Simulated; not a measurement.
# O3Ca, r2SCAN: a self-consistent calculation at fixed positions

Program: an electronic-structure code (development build), plane waves with its own PAW datasets. The system is an isolated atom, molecule or cluster in a periodic box.

## Input

Lengths are in Å, energies in eV and positions fractional. Keys for the starting density, mixing and convergence are left out.

```yaml
crystal:
  lattice:
    - [12.176039, 0.0, 0.0]
    - [0.0, 12.770199, 0.0]
    - [0.0, 0.0, 13.021161]
  atoms:
    - { symbol: O, position: [0.527754116, 0.595629406, 0.603423013] }
    - { symbol: Ca, position: [0.575897159, 0.476447141, 0.511202266] }
    - { symbol: O, position: [0.424102841, 0.404370594, 0.537042373] }
    - { symbol: O, position: [0.509262376, 0.557051857, 0.396576987] }
kpoints:
  mp_grid: { grid: [1, 1, 1], shift: [0.0, 0.0, 0.0] }
magnetization:
  spin_polarized: false
scf:
  occupations: { method: fermi_dirac }
  lower_state_search: "off"
hamiltonian:
  pseudopotentials: { kind: paw }
  xc: r2scan
basis:
  ecutwfc: 500
```

## Result

- Free energy: -3514.7362 eV per cell, -878.6841 eV per atom (its zero depends on the PAW datasets)
- Energy extrapolated to zero smearing: -3514.5003 eV per cell
- Valence electrons: 28
- k-points at the start of the run: 1
- Spin: not polarised

Electrons near each atom are the smooth valence density's integral over a sphere (radii in Å: O 0.95, Ca 1.40). The spheres may overlap, only waves up to 11 Å⁻¹ are summed, and the values aren't ionic charges.

| Atom | Electrons |
|---|---|
| O 1 | 5.28 |
| Ca 2 | 9.08 |
| O 3 | 5.26 |
| O 4 | 5.30 |

Long-wave Fourier components of the smooth valence density, as its integral over the cell times exp(-iG·r), in electrons:

| h k l | d, Å | Re | Im |
|---|---|---|---|
| 0 0 1 | 13.021 | -24.6 | 2.04 |
| 0 1 0 | 12.770 | -24.7 | 0.94 |
| 1 0 0 | 12.176 | -25.5 | 2.50 |
| 0 1 1 | 9.117 | 21.9 | -1.20 |
| 0 1 -1 | 9.117 | 21.7 | 1.45 |
| 1 0 1 | 8.893 | 22.3 | -3.94 |
| 1 0 -1 | 8.893 | 22.4 | -0.50 |
| 1 1 0 | 8.812 | 20.7 | -4.06 |
| 1 -1 0 | 8.812 | 24.2 | -1.30 |
| 1 1 1 | 7.298 | -18.2 | 3.23 |
| 1 1 -1 | 7.298 | -18.2 | 2.29 |
| 1 -1 1 | 7.298 | -21.2 | 3.77 |
| 1 -1 -1 | 7.298 | -21.4 | 0.44 |
| 0 0 2 | 6.511 | 16.3 | -3.75 |

This state isn't known to be the ground state.
